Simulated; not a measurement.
# Sn2Bi6, r2SCANh: a self-consistent calculation at fixed positions

Program: an electronic-structure code (development build), plane waves with its own PAW datasets. The cell is a known structure type with other elements put in, then strained and with its atoms displaced. It was generated, and needn't be a real material.

## Input

Lengths are in Å, energies in eV and positions fractional. Keys for the starting density, mixing and convergence are left out.

```yaml
crystal:
  lattice:
    - [3.333413, 5.771369, 0.006966]
    - [-3.331548, 5.770293, 0.004228]
    - [0.002198, 0.005187, 5.3426]
  atoms:
    - { symbol: Sn, position: [0.324071, 0.317909, 0.227684] }
    - { symbol: Sn, position: [0.696574, 0.715923, 0.746078] }
    - { symbol: Bi, position: [0.834611, 0.875499, 0.271866] }
    - { symbol: Bi, position: [0.287489, 0.560733, 0.748052] }
    - { symbol: Bi, position: [0.351653, 0.812545, 0.182115] }
    - { symbol: Bi, position: [0.223109, 0.119117, 0.748684] }
    - { symbol: Bi, position: [0.813393, 0.372435, 0.258978] }
    - { symbol: Bi, position: [0.639476, 0.178209, 0.690054] }
kpoints:
  mp_grid: { grid: [2, 2, 2], shift: [0, 0, 0] }
magnetization:
  spin_polarized: false
scf:
  occupations: { method: cold, width: 0.0234 }
hamiltonian:
  pseudopotentials: { kind: paw }
  xc: r2scanh
basis:
  ecutwfc: 500
```

## Result

The hybrid ran on the mesh above. Its free energy and density were then corrected to a 3×3×4 mesh, by adding the change that an r2SCAN run showed between the two meshes.

- Free energy: -86531.0423 eV per cell, -10816.3803 eV per atom (its zero depends on the PAW datasets)
- Valence electrons: 118
- k-points at the start of the run: 8
- Spin: not polarised

Electrons near each atom are the smooth valence density's integral over a sphere (radii in Å: Sn 1.40, Bi 1.40). The spheres may overlap, only waves up to 11 Å⁻¹ are summed, and the values aren't ionic charges.

| Atom | Electrons |
|---|---|
| Sn 1 | 12.31 |
| Sn 2 | 12.29 |
| Bi 3 | 12.91 |
| Bi 4 | 13.13 |
| Bi 5 | 12.94 |
| Bi 6 | 12.97 |
| Bi 7 | 12.87 |
| Bi 8 | 13.21 |

Long-wave Fourier components of the smooth valence density, as its integral over the cell times exp(-iG·r), in electrons:

| h k l | d, Å | Re | Im |
|---|---|---|---|
| 1 0 0 | 5.772 | -14.1 | -1.97 |
| 0 1 0 | 5.771 | 0.46 | -2.87 |
| 1 1 0 | 5.771 | -3.90 | 3.98 |
| 0 0 1 | 5.343 | -0.68 | 0.48 |
| 1 0 1 | 3.924 | 3.25 | -18.0 |
| 1 1 1 | 3.924 | -2.86 | -10.8 |
| 0 1 1 | 3.921 | 0.04 | 5.55 |
| 0 1 -1 | 3.920 | -2.14 | 4.58 |
| 1 0 -1 | 3.918 | -6.34 | -0.17 |
| 1 1 -1 | 3.917 | 2.92 | -2.26 |
| 1 -1 0 | 3.333 | 6.61 | 3.18 |
| 2 1 0 | 3.332 | -3.60 | -5.79 |
| 1 2 0 | 3.332 | 0.59 | -1.93 |
| 2 0 0 | 2.886 | -37.2 | 14.2 |

This state isn't known to be the ground state.
